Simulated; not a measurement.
# Y2BaNiO5, a composed functional: a self-consistent calculation at fixed positions

Program: an electronic-structure code (development build), plane waves with its own PAW datasets. The cell matches entry 1001501 of the Crystallography Open Database, at 1.014 times its volume per atom.

## Input

Lengths are in Å, energies in eV and positions fractional. Keys for the starting density, mixing and convergence are left out.

```yaml
crystal:
  lattice:
    - [-1.88858724, 2.89415948, 5.69539646]
    - [1.88858724, -2.89415948, 5.69539646]
    - [1.88858724, 2.89415948, -5.69539646]
  atoms:
    - { symbol: "Y", position: [0.7022, 0.2022, 0.5] }
    - { symbol: "Y", position: [0.2978, 0.7978, 0.5] }
    - { symbol: Ba, position: [0.0, 0.0, 0.0] }
    - { symbol: Ni, position: [0.5, 0.5, 0.0] }
    - { symbol: O, position: [0.1103, 0.3504, 0.7599] }
    - { symbol: O, position: [0.5905, 0.3504, 0.2401] }
    - { symbol: O, position: [0.8897, 0.6496, 0.2401] }
    - { symbol: O, position: [0.4095, 0.6496, 0.7599] }
    - { symbol: O, position: [0.5, 0.0, 0.5] }
kpoints:
  mp_grid: { grid: [4, 5, 6], shift: [0.0, 0.5, 0.0] }
magnetization:
  spin_polarized: false
scf:
  occupations: { method: fermi_dirac, width: 0.0719 }
  lower_state_search: "off"
hamiltonian:
  pseudopotentials: { kind: paw }
  xc: { exchange: { b88: 0.89, rpw86: 0.11 }, correlation: pbesol }
basis:
  ecutwfc: 420
```

## Result

- Free energy: -22451.5681 eV per cell, -2494.6187 eV per atom (its zero depends on the PAW datasets)
- Energy extrapolated to zero smearing: -22451.5215 eV per cell
- Valence electrons: 80
- k-points at the start of the run: 62
- Spin: not polarised

Electrons near each atom are the smooth valence density's integral over a sphere (radii in Å: Y 1.40, Ba 1.40, Ni 1.38, O 0.95). The spheres may overlap, only waves up to 11 Å⁻¹ are summed, and the values aren't ionic charges.

| Atom | Electrons |
|---|---|
| Y 1 | 9.01 |
| Y 2 | 9.01 |
| Ba 3 | 7.36 |
| Ni 4 | 18.03 |
| O 5 | 5.67 |
| O 6 | 5.67 |
| O 7 | 5.67 |
| O 8 | 5.67 |
| O 9 | 5.78 |

Long-wave Fourier components of the smooth valence density, as its integral over the cell times exp(-iG·r), in electrons:

| h k l | d, Å | Re | Im |
|---|---|---|---|
| 1 1 -1 | 5.695 | 8.17 | 0.00 |
| 0 1 -1 | 5.160 | -20.7 | 0.00 |
| 1 0 0 | 5.160 | -20.7 | 0.00 |
| 0 1 0 | 3.585 | -13.2 | 0.00 |
| 1 0 -1 | 3.585 | -13.2 | 0.00 |
| 1 2 -2 | 3.175 | -4.81 | 0.00 |
| 2 1 -1 | 3.175 | -4.81 | 0.00 |
| 0 0 1 | 3.163 | 2.78 | 0.00 |
| 1 -1 0 | 3.163 | 2.78 | 0.00 |
| 1 -1 1 | 2.894 | 13.3 | 0.00 |
| 2 2 -2 | 2.848 | 9.97 | 0.00 |
| 0 2 -1 | 2.765 | 19.3 | 0.00 |
| 1 1 0 | 2.765 | 19.3 | 0.00 |
| 1 1 -2 | 2.765 | 19.3 | 0.00 |

This state isn't known to be the ground state.
